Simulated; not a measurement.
# CdFeNa2S4, a composed functional: a self-consistent calculation at fixed positions

Program: an electronic-structure code (development build), plane waves with its own PAW datasets. The cell is a known structure type with other elements put in, at an estimated volume. It was generated, and needn't be a real material.

## Input

Lengths are in Å, energies in eV and positions fractional. Keys for the starting density, mixing and convergence are left out.

```yaml
crystal:
  lattice:
    - [4.58102412, 4.6496266, 0.0]
    - [4.58102412, -4.6496266, 0.0]
    - [4.58803233, 0.0, -4.61534516]
  atoms:
    - { symbol: Cd, position: [0.0054, 0.9946, 0.5] }
    - { symbol: Fe, position: [0.25505, 0.74495, 0.0] }
    - { symbol: Na, position: [0.7966, 0.2034, 0.0] }
    - { symbol: Na, position: [0.5373, 0.4627, 0.5] }
    - { symbol: S, position: [0.6156, 0.8502, 0.9741] }
    - { symbol: S, position: [0.1498, 0.3844, 0.0259] }
    - { symbol: S, position: [0.3335, 0.0803, 0.5618] }
    - { symbol: S, position: [0.9197, 0.6665, 0.4382] }
kpoints:
  mp_grid: { grid: [4, 4, 4], shift: [0.0, 0.0, 0.5] }
magnetization:
  spin_polarized: false
scf:
  occupations: { method: fermi_dirac }
  lower_state_search: "off"
hamiltonian:
  pseudopotentials: { kind: paw }
  xc: { exchange: r2scan, correlation: pbe }
basis:
  ecutwfc: 500
```

## Result

- Free energy: -19358.2021 eV per cell, -2419.7753 eV per atom (its zero depends on the PAW datasets)
- Energy extrapolated to zero smearing: -19358.1865 eV per cell
- Valence electrons: 78
- k-points at the start of the run: 20
- Spin: not polarised

Electrons near each atom are the smooth valence density's integral over a sphere (radii in Å: Cd 1.40, Fe 1.40, Na 1.40, S 1.32). The spheres may overlap, only waves up to 11 Å⁻¹ are summed, and the values aren't ionic charges.

| Atom | Electrons |
|---|---|
| Cd 1 | 18.82 |
| Fe 2 | 15.38 |
| Na 3 | 8.22 |
| Na 4 | 8.35 |
| S 5 | 5.31 |
| S 6 | 5.31 |
| S 7 | 5.31 |
| S 8 | 5.31 |

Long-wave Fourier components of the smooth valence density, as its integral over the cell times exp(-iG·r), in electrons:

| h k l | d, Å | Re | Im |
|---|---|---|---|
| 0 1 1 | 5.332 | -8.82 | 10.2 |
| 1 0 1 | 5.332 | -8.82 | -10.2 |
| 0 1 0 | 5.326 | 12.4 | 7.73 |
| 1 0 0 | 5.326 | 12.4 | -7.73 |
| 1 -1 0 | 4.650 | 4.13 | 0.46 |
| 0 0 1 | 4.615 | -2.57 | 0.00 |
| 1 1 1 | 4.581 | -2.59 | 0.00 |
| 1 -1 1 | 3.276 | -37.1 | 20.2 |
| 1 -1 -1 | 3.276 | -37.1 | 20.2 |
| 0 2 1 | 3.263 | -38.4 | 2.99 |
| 2 0 1 | 3.263 | -38.4 | -2.99 |
| 1 1 2 | 3.254 | 28.6 | 0.00 |
| 1 1 0 | 3.249 | 28.5 | 0.00 |
| 1 -2 -1 | 2.799 | -11.4 | 2.32 |

This state isn't known to be the ground state.
